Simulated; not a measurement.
# Hf2Rh4, PBE: a self-consistent calculation at fixed positions

Program: an electronic-structure code (development build), plane waves with its own PAW datasets. The cell is a known structure type with other elements put in, then strained and with its atoms displaced. It was generated, and needn't be a real material.

## Input

Lengths are in Å, energies in eV and positions fractional. Keys for the starting density, mixing and convergence are left out.

```yaml
crystal:
  lattice:
    - [0.00052, 3.775207, 3.794621]
    - [3.805133, 0.010769, 3.784372]
    - [3.818951, 3.778775, -0.003048]
  atoms:
    - { symbol: Hf, position: [0.986158, 0.016741, 0.96092] }
    - { symbol: Hf, position: [0.231925, 0.235198, 0.292615] }
    - { symbol: Rh, position: [0.637968, 0.620854, 0.614536] }
    - { symbol: Rh, position: [0.125721, 0.622114, 0.649091] }
    - { symbol: Rh, position: [0.595587, 0.637272, 0.130738] }
    - { symbol: Rh, position: [0.603581, 0.120482, 0.637567] }
kpoints:
  mp_grid: { grid: [4, 4, 4], shift: [0.5, 0.5, 0.0] }
magnetization:
  spin_polarized: false
scf:
  occupations: { method: fermi_dirac, width: 0.1193 }
  lower_state_search: "off"
hamiltonian:
  pseudopotentials: { kind: paw }
  xc: pbe
basis:
  ecutwfc: 420
```

## Result

- Free energy: -57057.2619 eV per cell, -9509.5436 eV per atom (its zero depends on the PAW datasets)
- Energy extrapolated to zero smearing: -57057.0999 eV per cell
- Valence electrons: 120
- k-points at the start of the run: 32
- Spin: not polarised

Electrons near each atom are the smooth valence density's integral over a sphere (radii in Å: Hf 1.40, Rh 1.40). The spheres may overlap, only waves up to 11 Å⁻¹ are summed, and the values aren't ionic charges.

| Atom | Electrons |
|---|---|
| Hf 1 | 23.76 |
| Hf 2 | 23.74 |
| Rh 3 | 16.28 |
| Rh 4 | 16.28 |
| Rh 5 | 16.25 |
| Rh 6 | 16.29 |

Long-wave Fourier components of the smooth valence density, as its integral over the cell times exp(-iG·r), in electrons:

| h k l | d, Å | Re | Im |
|---|---|---|---|
| 0 0 1 | 4.386 | -3.00 | 5.13 |
| 1 1 1 | 4.381 | 2.82 | 6.64 |
| 1 0 0 | 4.380 | 2.14 | -2.48 |
| 0 1 0 | 4.364 | 4.31 | -3.41 |
| 0 1 1 | 3.812 | 1.66 | 6.33 |
| 1 1 0 | 3.791 | -1.14 | -4.52 |
| 1 0 1 | 3.772 | -0.26 | 9.23 |
| 1 0 -1 | 2.693 | 30.6 | 0.48 |
| 1 1 2 | 2.686 | 28.9 | -1.67 |
| 1 2 1 | 2.683 | 31.8 | -0.20 |
| 2 1 1 | 2.676 | 30.6 | 12.4 |
| 1 -1 0 | 2.676 | 31.2 | 4.01 |
| 0 1 -1 | 2.671 | 29.6 | 0.75 |
| 0 1 2 | 2.299 | 30.9 | 28.3 |

This state isn't known to be the ground state.
